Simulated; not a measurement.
# Cl8Pd2Bi4, PBE: a self-consistent calculation at fixed positions

Program: an electronic-structure code (development build), plane waves with its own PAW datasets. The cell is a crystal's, with a point defect. It was generated, and needn't be a real material.

## Input

Lengths are in Å, energies in eV and positions fractional. Keys for the starting density, mixing and convergence are left out.

```yaml
crystal:
  lattice:
    - [5.524706, 4.409481, -0.011649]
    - [5.374113, -4.220787, 0.057557]
    - [-0.03676, 0.069438, -8.556437]
  atoms:
    - { symbol: Cl, position: [0.786468, 0.765539, 0.994908] }
    - { symbol: Cl, position: [0.729865, 0.726099, 0.502686] }
    - { symbol: Cl, position: [0.235001, 0.230182, 0.998774] }
    - { symbol: Cl, position: [0.267249, 0.282605, 0.498351] }
    - { symbol: Pd, position: [0.004743, 0.005392, 0.004659] }
    - { symbol: Pd, position: [0.505015, 0.497543, 0.498254] }
    - { symbol: Bi, position: [0.981957, 0.535064, 0.741409] }
    - { symbol: Bi, position: [0.518377, 0.985829, 0.252006] }
    - { symbol: Cl, position: [0.015179, 0.491854, 0.238805] }
    - { symbol: Bi, position: [0.463705, 0.030283, 0.754989] }
    - { symbol: Bi, position: [0.82206, 0.172665, 0.792364] }
    - { symbol: Cl, position: [0.684539, 0.314132, 0.296261] }
    - { symbol: Cl, position: [0.176591, 0.819058, 0.208821] }
    - { symbol: Cl, position: [0.317355, 0.687024, 0.713782] }
kpoints:
  mp_grid: { grid: [3, 3, 2], shift: [0.0, 0.5, 0.0] }
magnetization:
  spin_polarized: false
scf:
  occupations: { method: fermi_dirac }
  lower_state_search: "off"
hamiltonian:
  pseudopotentials: { kind: paw }
  xc: pbe
basis:
  ecutwfc: 420
```

## Result

- Free energy: -72170.3298 eV per cell, -5155.0236 eV per atom (its zero depends on the PAW datasets)
- Energy extrapolated to zero smearing: -72170.1845 eV per cell
- Valence electrons: 152
- k-points at the start of the run: 10
- Spin: not polarised

Electrons near each atom are the smooth valence density's integral over a sphere (radii in Å: Cl 1.28, Pd 1.40, Bi 1.40). The spheres may overlap, only waves up to 11 Å⁻¹ are summed, and the values aren't ionic charges.

| Atom | Electrons |
|---|---|
| Cl 1 | 6.15 |
| Cl 2 | 6.16 |
| Cl 3 | 6.14 |
| Cl 4 | 6.13 |
| Pd 5 | 17.39 |
| Pd 6 | 17.22 |
| Bi 7 | 12.62 |
| Bi 8 | 12.51 |
| Cl 9 | 6.12 |
| Bi 10 | 12.62 |
| Bi 11 | 13.02 |
| Cl 12 | 6.19 |
| Cl 13 | 6.19 |
| Cl 14 | 6.22 |

Long-wave Fourier components of the smooth valence density, as its integral over the cell times exp(-iG·r), in electrons:

| h k l | d, Å | Re | Im |
|---|---|---|---|
| 0 0 1 | 8.555 | 1.91 | 13.6 |
| 1 0 0 | 6.880 | -2.18 | 5.51 |
| 0 1 0 | 6.651 | 9.50 | -5.42 |
| 1 1 0 | 5.447 | -2.50 | 1.37 |
| 1 0 1 | 5.381 | 33.3 | 8.29 |
| 1 0 -1 | 5.342 | 40.2 | -8.39 |
| 0 1 -1 | 5.297 | 32.4 | 1.23 |
| 0 1 1 | 5.205 | 42.5 | -4.62 |
| 1 1 -1 | 4.613 | 1.85 | 0.38 |
| 1 1 1 | 4.576 | 1.22 | -0.90 |
| 1 -1 0 | 4.313 | -2.62 | -1.19 |
| 0 0 2 | 4.278 | -10.0 | 2.41 |
| 1 -1 1 | 3.877 | -8.54 | -6.03 |
| 1 -1 -1 | 3.826 | 7.08 | 8.23 |

This state isn't known to be the ground state.
